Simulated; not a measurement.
# ZnCl, PBE with spin-orbit coupling: a self-consistent calculation at fixed positions

Program: an electronic-structure code (development build), plane waves with its own PAW datasets. The cell is a known structure type with other elements put in, at an estimated volume, with no exact symmetry. It was generated, and needn't be a real material.

## Input

Lengths are in Å, energies in eV and positions fractional. Keys for the starting density, mixing and convergence are left out.

```yaml
crystal:
  lattice:
    - [3.53749792, 0.02748348, -0.01767054]
    - [0.02748348, 3.55120039, -0.02163257]
    - [-0.01767054, -0.02163257, 3.54617511]
  atoms:
    - { symbol: Zn, position: [0.483876, 0.520158, 0.482296] }
    - { symbol: Cl, position: [0.014496, 0.01113, 0.99688] }
kpoints:
  mp_grid: { grid: [5, 5, 5], shift: [0.0, 0.5, 0.5] }
magnetization:
  noncollinear: true
  spin_orbit: true
scf:
  occupations: { method: fermi_dirac }
hamiltonian:
  pseudopotentials: { kind: paw_fr }
  xc: pbe
basis:
  ecutwfc: 420
```

## Result

- Free energy: -4398.7579 eV per cell, -2199.3789 eV per atom (its zero depends on the PAW datasets)
- Energy extrapolated to zero smearing: -4398.7277 eV per cell
- Valence electrons: 19
- k-points at the start of the run: 63
- Spin: spinor wavefunctions, with every site's spin moment under 0.01 μB

Electrons near each atom are the smooth valence density's integral over a sphere (radii in Å: Zn 1.40, Cl 1.28). The spheres may overlap, only waves up to 11 Å⁻¹ are summed, and the values aren't ionic charges.

| Atom | Electrons |
|---|---|
| Zn 1 | 10.72 |
| Cl 2 | 6.11 |

Long-wave Fourier components of the smooth valence density, as its integral over the cell times exp(-iG·r), in electrons:

| h k l | d, Å | Re | Im |
|---|---|---|---|
| 0 1 0 | 3.551 | -4.73 | 0.85 |
| 0 0 1 | 3.546 | -4.74 | -0.92 |
| 1 0 0 | 3.537 | -4.77 | -1.30 |
| 1 1 0 | 2.525 | 10.1 | -0.61 |
| 0 1 -1 | 2.524 | 9.95 | -2.02 |
| 1 0 -1 | 2.517 | 10.1 | -0.36 |
| 0 1 1 | 2.494 | 10.0 | -0.24 |
| 1 0 1 | 2.492 | 9.87 | 1.40 |
| 1 -1 0 | 2.487 | 9.83 | 1.64 |
| 1 1 -1 | 2.072 | -5.08 | 0.63 |
| 1 1 1 | 2.042 | -5.10 | -0.77 |
| 1 -1 1 | 2.038 | -4.74 | -2.18 |
| 1 -1 -1 | 2.034 | -5.06 | -0.82 |
| 0 2 0 | 1.775 | 6.44 | -1.57 |

This state isn't known to be the ground state.
